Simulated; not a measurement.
# Ti2N2Br2, HSE06: a self-consistent calculation at fixed positions

Program: an electronic-structure code (development build), plane waves with its own PAW datasets. The cell is strained, with displaced atoms. It was generated, and needn't be a real material.

## Input

Lengths are in Å, energies in eV and positions fractional. Keys for the starting density, mixing and convergence are left out.

```yaml
crystal:
  lattice:
    - [3.83943, 0.003051, 0.000542]
    - [0.002602, 3.27033, 0.002707]
    - [0.00115, 0.006736, 8.153935]
  atoms:
    - { symbol: Ti, position: [0.978513, 0.512222, 0.078385], spin: 1.0 }
    - { symbol: Ti, position: [0.513567, 0.983096, 0.916966], spin: 1.0 }
    - { symbol: "N", position: [0.98549, 0.989686, 0.936762], spin: 0.0 }
    - { symbol: "N", position: [0.496375, 0.489353, 0.029401], spin: 0.0 }
    - { symbol: Br, position: [0.985776, 0.997177, 0.316941], spin: 0.0 }
    - { symbol: Br, position: [0.526179, 0.527204, 0.663122], spin: 0.0 }
kpoints:
  mp_grid: { grid: [3, 3, 1], shift: [0, 0, 0] }
magnetization:
  spin_polarized: true
scf:
  occupations: { method: gaussian, width: 0.0494 }
hamiltonian:
  pseudopotentials: { kind: paw }
  xc: hse06
basis:
  ecutwfc: 420
```

## Result

The hybrid ran on the mesh above. Its free energy and density were then corrected to a 5×6×3 mesh, by adding the change that a PBE run showed between the two meshes.

- Free energy: -11344.0850 eV per cell, -1890.6808 eV per atom (its zero depends on the PAW datasets)
- Valence electrons: 48
- k-points at the start of the run: 5
- Spin: collinear, with every site's spin moment under 0.01 μB

Electrons near each atom are the smooth valence density's integral over a sphere (radii in Å: Ti 1.40, N 1.02, Br 1.40). The spheres may overlap, only waves up to 11 Å⁻¹ are summed, and the values aren't ionic charges.

| Atom | Electrons |
|---|---|
| Ti 1 | 11.78 |
| Ti 2 | 12.24 |
| N 3 | 5.15 |
| N 4 | 5.25 |
| Br 5 | 6.17 |
| Br 6 | 6.14 |

Long-wave Fourier components of the smooth valence density, as the integral over the cell of the density times exp(-iG·r), in electrons:

| h k l | d, Å | Re | Im |
|---|---|---|---|
| 0 0 1 | 8.154 | 22.4 | 0.96 |
| 0 0 2 | 4.077 | 11.1 | 1.06 |
| 1 0 0 | 3.839 | -0.06 | 3.21 |
| 1 0 1 | 3.474 | -0.01 | -10.4 |
| 1 0 -1 | 3.473 | 0.41 | 13.2 |
| 0 1 0 | 3.270 | 0.02 | 2.06 |
| 0 1 1 | 3.037 | -0.66 | 4.65 |
| 0 1 -1 | 3.034 | 0.63 | -2.90 |
| 1 0 2 | 2.796 | -0.81 | -3.39 |
| 1 0 -2 | 2.795 | -1.20 | 4.64 |
| 0 0 3 | 2.718 | 9.29 | 2.24 |
| 0 1 2 | 2.553 | -1.57 | 17.3 |
| 0 1 -2 | 2.549 | -1.31 | -16.5 |
| 1 1 0 | 2.492 | -2.73 | -0.16 |

This state isn't known to be the ground state. A hybrid can settle in a wrong state on a partly filled d or f shell, so these values are doubtful.
